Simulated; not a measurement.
# RhMn3N, PBE: a self-consistent calculation at fixed positions

Program: an electronic-structure code (development build), plane waves with its own PAW datasets. The cell is strained, with displaced atoms. It was generated, and needn't be a real material.

## Input

Lengths are in Å, energies in eV and positions fractional. Keys for the starting density, mixing and convergence are left out.

```yaml
crystal:
  lattice:
    - [4.001913, 0.071826, 0.019977]
    - [0.071826, 3.955287, 0.015045]
    - [0.019977, 0.015045, 3.880295]
  atoms:
    - { symbol: Rh, position: [0.011964, 0.989501, 0.980526] }
    - { symbol: Mn, position: [0.005552, 0.48276, 0.515595] }
    - { symbol: Mn, position: [0.487172, 0.010826, 0.494709] }
    - { symbol: Mn, position: [0.519902, 0.477467, 0.984853] }
    - { symbol: "N", position: [0.512, 0.511635, 0.489732] }
kpoints:
  mp_grid: { grid: [5, 5, 5], shift: [0.0, 0.0, 0.5] }
magnetization:
  spin_polarized: false
scf:
  occupations: { method: fermi_dirac }
  lower_state_search: "off"
hamiltonian:
  pseudopotentials: { kind: paw }
  xc: pbe
basis:
  ecutwfc: 420
```

## Result

- Free energy: -18483.2070 eV per cell, -3696.6414 eV per atom (its zero depends on the PAW datasets)
- Energy extrapolated to zero smearing: -18483.0649 eV per cell
- Valence electrons: 67
- k-points at the start of the run: 63
- Spin: not polarised

Electrons near each atom are the smooth valence density's integral over a sphere (radii in Å: Rh 1.40, Mn 1.40, N 1.02). The spheres may overlap, only waves up to 11 Å⁻¹ are summed, and the values aren't ionic charges.

| Atom | Electrons |
|---|---|
| Rh 1 | 16.14 |
| Mn 2 | 14.79 |
| Mn 3 | 14.84 |
| Mn 4 | 14.93 |
| N 5 | 5.08 |

Long-wave Fourier components of the smooth valence density, as its integral over the cell times exp(-iG·r), in electrons:

| h k l | d, Å | Re | Im |
|---|---|---|---|
| 1 0 0 | 4.000 | -2.86 | -0.57 |
| 0 1 0 | 3.953 | -2.80 | -2.69 |
| 0 0 1 | 3.880 | -3.02 | 3.23 |
| 1 1 0 | 2.864 | 3.31 | -1.28 |
| 1 0 1 | 2.799 | 3.21 | 3.19 |
| 0 1 1 | 2.780 | 3.27 | -0.04 |
| 1 0 -1 | 2.771 | 3.17 | -0.38 |
| 1 -1 0 | 2.762 | 2.90 | -4.07 |
| 0 1 -1 | 2.759 | 2.93 | 1.58 |
| 1 1 1 | 2.318 | 31.1 | 2.28 |
| 1 1 -1 | 2.291 | 30.7 | 0.10 |
| 1 -1 1 | 2.252 | 29.9 | -2.20 |
| 1 -1 -1 | 2.248 | 29.5 | -4.24 |
| 2 0 0 | 2.000 | 30.6 | -2.47 |

This state isn't known to be the ground state.
